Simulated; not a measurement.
# Ta2O9NbSr3, r2SCAN: a self-consistent calculation at fixed positions

Program: an electronic-structure code (development build), plane waves with its own PAW datasets. The cell is a known structure type with other elements put in, at an estimated volume. It was generated, and needn't be a real material.

## Input

Lengths are in Å, energies in eV and positions fractional. Keys for the starting density, mixing and convergence are left out.

```yaml
crystal:
  lattice:
    - [2.835102, 4.910539, 0.0]
    - [-2.835102, 4.910539, 0.0]
    - [0.0, 0.0, 7.118726]
  atoms:
    - { symbol: Ta, position: [0.3333, 0.3334, 0.1667] }
    - { symbol: Ta, position: [0.6667, 0.6666, 0.8333] }
    - { symbol: O, position: [0.1667, 0.6666, 0.3333] }
    - { symbol: O, position: [0.1667, 0.1667, 0.3333] }
    - { symbol: O, position: [0.6666, 0.1667, 0.3333] }
    - { symbol: O, position: [0.8333, 0.3334, 0.6667] }
    - { symbol: O, position: [0.3334, 0.8333, 0.6667] }
    - { symbol: O, position: [0.8333, 0.8333, 0.6667] }
    - { symbol: Nb, position: [0.0, 0.0, 0.5] }
    - { symbol: Sr, position: [0.0, 0.0, 0.0] }
    - { symbol: O, position: [0.5, 0.5, 0.0] }
    - { symbol: O, position: [0.0, 0.5, 0.0] }
    - { symbol: O, position: [0.5, 0.0, 0.0] }
    - { symbol: Sr, position: [0.3333, 0.3334, 0.6667] }
    - { symbol: Sr, position: [0.6667, 0.6666, 0.3333] }
kpoints:
  mp_grid: { grid: [4, 4, 3], shift: [0.0, 0.0, 0.0] }
magnetization:
  spin_polarized: false
scf:
  occupations: { method: fermi_dirac }
  lower_state_search: "off"
hamiltonian:
  pseudopotentials: { kind: paw }
  xc: r2scan
basis:
  ecutwfc: 500
```

## Result

- Free energy: -40258.2403 eV per cell, -2683.8827 eV per atom (its zero depends on the PAW datasets)
- Energy extrapolated to zero smearing: -40258.1818 eV per cell
- Valence electrons: 123
- k-points at the start of the run: 17
- Spin: not polarised

Electrons near each atom are the smooth valence density's integral over a sphere (radii in Å: Ta 1.40, O 0.95, Nb 1.40, Sr 1.40). The spheres may overlap, only waves up to 11 Å⁻¹ are summed, and the values aren't ionic charges.

| Atom | Electrons |
|---|---|
| Ta 1 | 11.84 |
| Ta 2 | 11.84 |
| O 3 | 5.79 |
| O 4 | 5.79 |
| O 5 | 5.79 |
| O 6 | 5.79 |
| O 7 | 5.79 |
| O 8 | 5.79 |
| Nb 9 | 12.01 |
| Sr 10 | 8.00 |
| O 11 | 5.80 |
| O 12 | 5.80 |
| O 13 | 5.80 |
| Sr 14 | 8.00 |
| Sr 15 | 8.00 |

Long-wave Fourier components of the smooth valence density, as its integral over the cell times exp(-iG·r), in electrons:

| h k l | d, Å | Re | Im |
|---|---|---|---|
| 0 0 1 | 7.119 | -0.11 | 0.00 |
| 0 1 0 | 4.910 | 0.13 | 0.00 |
| 1 0 0 | 4.910 | 0.15 | 0.00 |
| 1 1 0 | 4.910 | 0.15 | 0.00 |
| 0 1 1 | 4.042 | -22.9 | 0.00 |
| 0 1 -1 | 4.042 | -0.16 | 0.00 |
| 1 0 1 | 4.042 | -22.9 | 0.00 |
| 1 0 -1 | 4.042 | -0.16 | 0.00 |
| 1 1 1 | 4.042 | -0.16 | 0.00 |
| 1 1 -1 | 4.042 | -22.9 | 0.00 |
| 0 0 2 | 3.559 | 0.14 | 0.00 |
| 0 1 2 | 2.882 | 0.25 | 0.00 |
| 0 1 -2 | 2.882 | 18.7 | 0.00 |
| 1 0 2 | 2.882 | 0.24 | 0.00 |

This state isn't known to be the ground state.
